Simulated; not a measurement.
# Br10Li2Er4, a composed functional: a self-consistent calculation at fixed positions

Program: an electronic-structure code (development build), plane waves with its own PAW datasets. The cell is a known structure type with other elements put in, at an estimated volume. It was generated, and needn't be a real material.

## Input

Lengths are in Å, energies in eV and positions fractional. Keys for the starting density, mixing and convergence are left out.

```yaml
crystal:
  lattice:
    - [0.0, 6.841129, 0.0]
    - [8.078982, -3.420565, 0.0]
    - [0.74399, 0.0, -7.520188]
  atoms:
    - { symbol: Br, position: [0.0706, 0.0, 0.75] }
    - { symbol: Br, position: [0.9294, 0.0, 0.25] }
    - { symbol: Li, position: [0.5, 0.5, 0.0] }
    - { symbol: Li, position: [0.0, 0.5, 0.5] }
    - { symbol: Br, position: [0.53083, 0.81786, 0.9273] }
    - { symbol: Br, position: [0.71297, 0.18214, 0.5727] }
    - { symbol: Br, position: [0.46917, 0.18214, 0.0727] }
    - { symbol: Br, position: [0.28703, 0.81786, 0.4273] }
    - { symbol: Er, position: [0.67104, 0.79178, 0.57075] }
    - { symbol: Er, position: [0.87926, 0.20822, 0.92925] }
    - { symbol: Er, position: [0.32896, 0.20822, 0.42925] }
    - { symbol: Er, position: [0.12074, 0.79178, 0.07075] }
    - { symbol: Br, position: [0.2912, 0.4398, 0.6841] }
    - { symbol: Br, position: [0.8514, 0.5602, 0.8159] }
    - { symbol: Br, position: [0.7088, 0.5602, 0.3159] }
    - { symbol: Br, position: [0.1486, 0.4398, 0.1841] }
kpoints:
  mp_grid: { grid: [3, 3, 3], shift: [0.0, 0.0, 0.0] }
magnetization:
  spin_polarized: false
scf:
  occupations: { method: fermi_dirac }
  lower_state_search: "off"
hamiltonian:
  pseudopotentials: { kind: paw }
  xc:
    exchange: { pbe: { weight: 1.0, kappa: 1.011, mu: 0.2565 } }
    correlation: { pbe: { weight: 1.0, beta: 0.0429 } }
basis:
  ecutwfc: 420
```

## Result

- Free energy: -77198.9198 eV per cell, -4824.9325 eV per atom (its zero depends on the PAW datasets)
- Energy extrapolated to zero smearing: -77197.7814 eV per cell
- Valence electrons: 164
- k-points at the start of the run: 10
- Spin: not polarised

Electrons near each atom are the smooth valence density's integral over a sphere (radii in Å: Br 1.40, Li 1.40, Er 1.40). The spheres may overlap, only waves up to 11 Å⁻¹ are summed, and the values aren't ionic charges.

| Atom | Electrons |
|---|---|
| Br 1 | 6.19 |
| Br 2 | 6.19 |
| Li 3 | 2.62 |
| Li 4 | 2.62 |
| Br 5 | 6.18 |
| Br 6 | 6.18 |
| Br 7 | 6.18 |
| Br 8 | 6.18 |
| Er 9 | 19.99 |
| Er 10 | 19.99 |
| Er 11 | 19.99 |
| Er 12 | 19.99 |
| Br 13 | 6.17 |
| Br 14 | 6.17 |
| Br 15 | 6.17 |
| Br 16 | 6.17 |

Long-wave Fourier components of the smooth valence density, as its integral over the cell times exp(-iG·r), in electrons:

| h k l | d, Å | Re | Im |
|---|---|---|---|
| 0 1 0 | 8.040 | 15.4 | 0.00 |
| 1 0 0 | 6.295 | 9.99 | 0.00 |
| 1 -1 0 | 6.295 | 9.99 | 0.00 |
| 1 0 1 | 4.921 | 7.69 | 0.00 |
| 1 -1 -1 | 4.921 | -7.69 | 0.00 |
| 1 -1 1 | 4.738 | -55.0 | 0.00 |
| 1 0 -1 | 4.738 | 55.0 | 0.00 |
| 1 1 0 | 4.219 | -2.80 | 0.00 |
| 1 -2 0 | 4.219 | -2.80 | 0.00 |
| 0 2 0 | 4.020 | -44.8 | 0.00 |
| 1 1 1 | 3.808 | 57.8 | 0.00 |
| 1 -2 -1 | 3.808 | -57.8 | 0.00 |
| 0 0 2 | 3.760 | 36.4 | 0.00 |
| 1 1 -1 | 3.564 | 34.4 | 0.00 |

This state isn't known to be the ground state.
